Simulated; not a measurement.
# Ge2BaAl2, r2SCAN: a self-consistent calculation at fixed positions

Program: an electronic-structure code (development build), plane waves with its own PAW datasets. The cell is a known structure type with other elements put in, at an estimated volume, with no exact symmetry. It was generated, and needn't be a real material.

## Input

Lengths are in Å, energies in eV and positions fractional. Keys for the starting density, mixing and convergence are left out.

```yaml
crystal:
  lattice:
    - [-0.05217021, 4.11123065, -0.02980625]
    - [4.22140542, -0.05217021, -0.00612405]
    - [2.09446129, 2.07743846, -6.61923827]
  atoms:
    - { symbol: Ge, position: [0.317286, 0.3408, 0.239358] }
    - { symbol: Ge, position: [0.598541, 0.619763, 0.761216] }
    - { symbol: Ba, position: [0.993567, 0.991566, 0.999894] }
    - { symbol: Al, position: [0.801324, 0.283474, 0.473203] }
    - { symbol: Al, position: [0.243011, 0.769526, 0.471925] }
kpoints:
  mp_grid: { grid: [5, 5, 3], shift: [0.0, 0.0, 0.5] }
magnetization:
  spin_polarized: false
scf:
  occupations: { method: fermi_dirac }
  lower_state_search: "off"
hamiltonian:
  pseudopotentials: { kind: paw }
  xc: r2scan
basis:
  ecutwfc: 500
```

## Result

- Free energy: -15652.2752 eV per cell, -3130.4550 eV per atom (its zero depends on the PAW datasets)
- Energy extrapolated to zero smearing: -15652.2570 eV per cell
- Valence electrons: 44
- k-points at the start of the run: 38
- Spin: not polarised

Electrons near each atom are the smooth valence density's integral over a sphere (radii in Å: Ge 1.40, Ba 1.40, Al 1.40). The spheres may overlap, only waves up to 11 Å⁻¹ are summed, and the values aren't ionic charges.

| Atom | Electrons |
|---|---|
| Ge 1 | 13.26 |
| Ge 2 | 12.93 |
| Ba 3 | 7.40 |
| Al 4 | 2.09 |
| Al 5 | 2.02 |

Long-wave Fourier components of the smooth valence density, as the integral over the cell of the density times exp(-iG·r), in electrons:

| h k l | d, Å | Re | Im |
|---|---|---|---|
| 0 0 1 | 6.601 | 5.21 | -0.72 |
| 0 1 1 | 4.024 | -12.8 | -1.93 |
| 0 1 0 | 4.016 | -9.17 | -1.51 |
| 1 0 1 | 3.941 | -12.9 | -4.53 |
| 1 0 0 | 3.908 | -8.13 | -3.57 |
| 0 0 2 | 3.300 | -15.1 | 0.53 |
| 0 1 2 | 3.051 | 13.8 | 1.49 |
| 0 1 -1 | 3.041 | 17.6 | 1.92 |
| 1 0 2 | 3.026 | 13.6 | 2.88 |
| 1 -1 0 | 2.982 | 21.6 | 2.67 |
| 1 0 -1 | 2.982 | 16.8 | 3.93 |
| 1 1 1 | 2.908 | 19.5 | 7.41 |
| 1 -1 1 | 2.726 | 4.72 | 0.23 |
| 1 -1 -1 | 2.709 | 4.34 | 0.07 |

This state isn't known to be the ground state.
